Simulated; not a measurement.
# P2Pd2Ce, a composed functional: a self-consistent calculation at fixed positions

Program: an electronic-structure code (development build), plane waves with its own PAW datasets. The cell is a known structure type with other elements put in, at an estimated volume. It was generated, and needn't be a real material.

## Input

Lengths are in Å, energies in eV and positions fractional. Keys for the starting density, mixing and convergence are left out.

```yaml
crystal:
  lattice:
    - [2.032776, 3.52087, 0.0]
    - [-2.032776, 3.52087, 0.0]
    - [0.0, 0.0, 6.529307]
  atoms:
    - { symbol: P, position: [0.3333, 0.3334, 0.2645] }
    - { symbol: P, position: [0.6667, 0.6666, 0.7355] }
    - { symbol: Pd, position: [0.3333, 0.3334, 0.637] }
    - { symbol: Pd, position: [0.6667, 0.6666, 0.363] }
    - { symbol: Ce, position: [0.0, 0.0, 0.0] }
kpoints:
  mp_grid: { grid: [5, 5, 3], shift: [0.0, 0.0, 0.5] }
magnetization:
  spin_polarized: false
scf:
  occupations: { method: fermi_dirac }
  lower_state_search: "off"
hamiltonian:
  pseudopotentials: { kind: paw }
  xc: { exchange: { b88: 0.33, rpw86: 0.67 }, correlation: lda }
basis:
  ecutwfc: 420
```

## Result

- Free energy: -22375.3635 eV per cell, -4475.0727 eV per atom (its zero depends on the PAW datasets)
- Energy extrapolated to zero smearing: -22375.2537 eV per cell
- Valence electrons: 58
- k-points at the start of the run: 24
- Spin: not polarised

Electrons near each atom are the smooth valence density's integral over a sphere (radii in Å: P 1.39, Pd 1.40, Ce 1.40). The spheres may overlap, only waves up to 11 Å⁻¹ are summed, and the values aren't ionic charges.

| Atom | Electrons |
|---|---|
| P 1 | 4.92 |
| P 2 | 4.92 |
| Pd 3 | 17.52 |
| Pd 4 | 17.52 |
| Ce 5 | 9.41 |

Long-wave Fourier components of the smooth valence density, as its integral over the cell times exp(-iG·r), in electrons:

| h k l | d, Å | Re | Im |
|---|---|---|---|
| 0 0 1 | 6.529 | -12.4 | 0.00 |
| 0 1 0 | 3.521 | -9.68 | 0.00 |
| 1 1 0 | 3.521 | -9.67 | 0.00 |
| 1 0 0 | 3.521 | -9.67 | 0.00 |
| 0 0 2 | 3.265 | -2.76 | 0.00 |
| 0 1 1 | 3.099 | 25.1 | 0.00 |
| 0 1 -1 | 3.099 | 0.41 | 0.00 |
| 1 0 1 | 3.099 | 25.1 | 0.00 |
| 1 0 -1 | 3.099 | 0.40 | 0.00 |
| 1 1 1 | 3.099 | 0.40 | 0.00 |
| 1 1 -1 | 3.099 | 25.1 | 0.00 |
| 0 1 2 | 2.394 | -10.6 | 0.00 |
| 0 1 -2 | 2.394 | 21.2 | 0.00 |
| 1 0 2 | 2.394 | -10.6 | 0.00 |

This state isn't known to be the ground state.
